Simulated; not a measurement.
# Cs3S2O8H, r2SCAN: a self-consistent calculation at fixed positions

Program: an electronic-structure code (development build), plane waves with its own PAW datasets. The cell is a known structure type with other elements put in, at an estimated volume. It was generated, and needn't be a real material.

## Input

Lengths are in Å, energies in eV and positions fractional. Keys for the starting density, mixing and convergence are left out.

```yaml
crystal:
  lattice:
    - [5.384207, 3.155548, 0.0]
    - [5.384207, -3.155548, 0.0]
    - [3.189867, 0.0, -7.720073]
  atoms:
    - { symbol: Cs, position: [0.0, 0.0, 0.0] }
    - { symbol: Cs, position: [0.19761, 0.19761, 0.39275] }
    - { symbol: Cs, position: [0.80239, 0.80239, 0.60725] }
    - { symbol: S, position: [0.42686, 0.42686, 0.76527] }
    - { symbol: S, position: [0.57314, 0.57314, 0.23473] }
    - { symbol: O, position: [0.6978, 0.27512, 0.30896] }
    - { symbol: O, position: [0.72488, 0.3022, 0.69104] }
    - { symbol: O, position: [0.3022, 0.72488, 0.69104] }
    - { symbol: O, position: [0.27512, 0.6978, 0.30896] }
    - { symbol: O, position: [0.3905, 0.3905, 0.9789] }
    - { symbol: O, position: [0.6095, 0.6095, 0.0211] }
    - { symbol: O, position: [0.28748, 0.28748, 0.7374] }
    - { symbol: O, position: [0.71252, 0.71252, 0.2626] }
    - { symbol: H, position: [0.5, 0.5, 0.0] }
kpoints:
  mp_grid: { grid: [4, 4, 3], shift: [0.5, 0.5, 0.0] }
magnetization:
  spin_polarized: false
scf:
  occupations: { method: fermi_dirac }
  lower_state_search: "off"
hamiltonian:
  pseudopotentials: { kind: paw }
  xc: r2scan
basis:
  ecutwfc: 500
```

## Result

- Free energy: -23436.2235 eV per cell, -1674.0160 eV per atom (its zero depends on the PAW datasets)
- Energy extrapolated to zero smearing: -23436.2235 eV per cell
- Valence electrons: 88
- k-points at the start of the run: 16
- Spin: not polarised

Electrons near each atom are the smooth valence density's integral over a sphere (radii in Å: Cs 1.40, S 1.32, O 0.95, H 0.66). The spheres may overlap, only waves up to 11 Å⁻¹ are summed, and the values aren't ionic charges.

| Atom | Electrons |
|---|---|
| Cs 1 | 6.70 |
| Cs 2 | 6.69 |
| Cs 3 | 6.69 |
| S 4 | 7.69 |
| S 5 | 7.69 |
| O 6 | 5.74 |
| O 7 | 5.74 |
| O 8 | 5.74 |
| O 9 | 5.74 |
| O 10 | 5.77 |
| O 11 | 5.77 |
| O 12 | 5.73 |
| O 13 | 5.73 |
| H 14 | 0.73 |

Long-wave Fourier components of the smooth valence density, as its integral over the cell times exp(-iG·r), in electrons:

| h k l | d, Å | Re | Im |
|---|---|---|---|
| 0 0 1 | 7.720 | -0.18 | 0.00 |
| 0 1 0 | 5.330 | -14.7 | 0.00 |
| 1 0 0 | 5.330 | -14.7 | 0.00 |
| 1 1 1 | 5.179 | -4.50 | 0.00 |
| 1 1 0 | 4.976 | 16.2 | 0.00 |
| 0 1 1 | 4.877 | 3.12 | 0.00 |
| 1 0 1 | 4.877 | 3.12 | 0.00 |
| 0 1 -1 | 4.019 | -12.5 | 0.00 |
| 1 0 -1 | 4.019 | -12.5 | 0.00 |
| 0 0 2 | 3.860 | -14.3 | 0.00 |
| 1 1 2 | 3.842 | -3.89 | 0.00 |
| 1 1 -1 | 3.603 | 15.9 | 0.00 |
| 0 1 2 | 3.483 | 15.2 | 0.00 |
| 1 0 2 | 3.483 | 15.2 | 0.00 |

This state isn't known to be the ground state.
